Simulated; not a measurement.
# Ti2Fe4O8, PBE +U: a self-consistent calculation at fixed positions

Program: an electronic-structure code (development build), plane waves with its own PAW datasets. The cell matches entry 9005222 of the Crystallography Open Database, at 0.995 times its volume per atom.

## Input

Lengths are in Å, energies in eV and positions fractional. Keys for the starting density, mixing and convergence are left out.

```yaml
crystal:
  lattice:
    - [0.0, 4.26528722, 4.26528722]
    - [4.26528722, 0.0, 4.26528722]
    - [4.26528722, 4.26528722, 0.0]
  atoms:
    - { symbol: Ti, position: [0.125, 0.125, 0.125], spin: 1.0 }
    - { symbol: Ti, position: [0.875, 0.875, 0.875], spin: 1.0 }
    - { symbol: Fe, position: [0.5, 0.5, 0.5], spin: 4.0 }
    - { symbol: Fe, position: [0.0, 0.5, 0.5], spin: 4.0 }
    - { symbol: Fe, position: [0.5, 0.5, 0.0], spin: 4.0 }
    - { symbol: Fe, position: [0.5, 0.0, 0.5], spin: 4.0 }
    - { symbol: O, position: [0.2602, 0.2602, 0.2602] }
    - { symbol: O, position: [0.2806, 0.7398, 0.7398] }
    - { symbol: O, position: [0.2602, 0.2602, 0.7194] }
    - { symbol: O, position: [0.7398, 0.2806, 0.7398] }
    - { symbol: O, position: [0.7194, 0.2602, 0.2602] }
    - { symbol: O, position: [0.7398, 0.7398, 0.7398] }
    - { symbol: O, position: [0.2602, 0.7194, 0.2602] }
    - { symbol: O, position: [0.7398, 0.7398, 0.2806] }
kpoints:
  mp_grid: { grid: [4, 4, 4], shift: [0.0, 0.0, 0.0] }
magnetization:
  spin_polarized: true
scf:
  occupations: { method: tetrahedron }
hamiltonian:
  pseudopotentials: { kind: paw }
  xc: pbe
  hubbard:
    projectors: all-electron-ortho-atomic
    sites:
      - { species: Fe, l: d, u_eff: 1.04 }
      - { species: Ti, l: d, u_eff: 2.35 }
basis:
  ecutwfc: 420
```

## Result

- Free energy: -27458.6138 eV per cell, -1961.3296 eV per atom (its zero depends on the PAW datasets)
- Valence electrons: 136
- k-points at the start of the run: 36 (the crystal's symmetry wasn't imposed)
- Spin: collinear
- Total spin moment of the cell: about 16.0 μB

Electrons near each atom are the smooth valence density's integral over a sphere (radii in Å: Ti 1.40, Fe 1.40, O 0.95). The spheres may overlap, only waves up to 11 Å⁻¹ are summed, and the values aren't ionic charges. The spin moments are the program's own, from other spheres that don't overlap.

| Atom | Electrons | Spin moment, μB |
|---|---|---|
| Ti 1 | 11.17 | 0.22 |
| Ti 2 | 11.17 | 0.22 |
| Fe 3 | 15.84 | 3.29 |
| Fe 4 | 15.83 | 3.29 |
| Fe 5 | 15.84 | 3.29 |
| Fe 6 | 15.83 | 3.31 |
| O 7 | 5.72 | 0.09 |
| O 8 | 5.72 | 0.10 |
| O 9 | 5.72 | 0.09 |
| O 10 | 5.73 | 0.10 |
| O 11 | 5.72 | 0.10 |
| O 12 | 5.72 | 0.09 |
| O 13 | 5.73 | 0.10 |
| O 14 | 5.72 | 0.09 |

Long-wave Fourier components of the smooth valence density, as its integral over the cell times exp(-iG·r), in electrons:

| h k l | d, Å | Re | Im |
|---|---|---|---|
| 0 0 1 | 4.925 | -18.3 | 0.00 |
| 0 1 0 | 4.925 | -18.3 | 0.00 |
| 1 0 0 | 4.925 | -18.3 | 0.00 |
| 1 1 1 | 4.925 | 18.3 | 0.00 |
| 1 1 0 | 4.265 | -0.03 | 0.00 |
| 0 1 -1 | 3.016 | 14.9 | 0.00 |
| 1 0 -1 | 3.016 | 14.9 | 0.00 |
| 1 1 2 | 3.016 | -14.9 | 0.00 |
| 1 2 1 | 3.016 | -14.9 | 0.00 |
| 1 -1 0 | 3.016 | 15.0 | 0.00 |
| 2 1 1 | 3.016 | -14.9 | 0.00 |
| 0 1 2 | 2.572 | -28.7 | 0.00 |
| 0 2 1 | 2.572 | -28.5 | 0.00 |
| 1 0 2 | 2.572 | -28.6 | 0.00 |

This state isn't known to be the ground state.
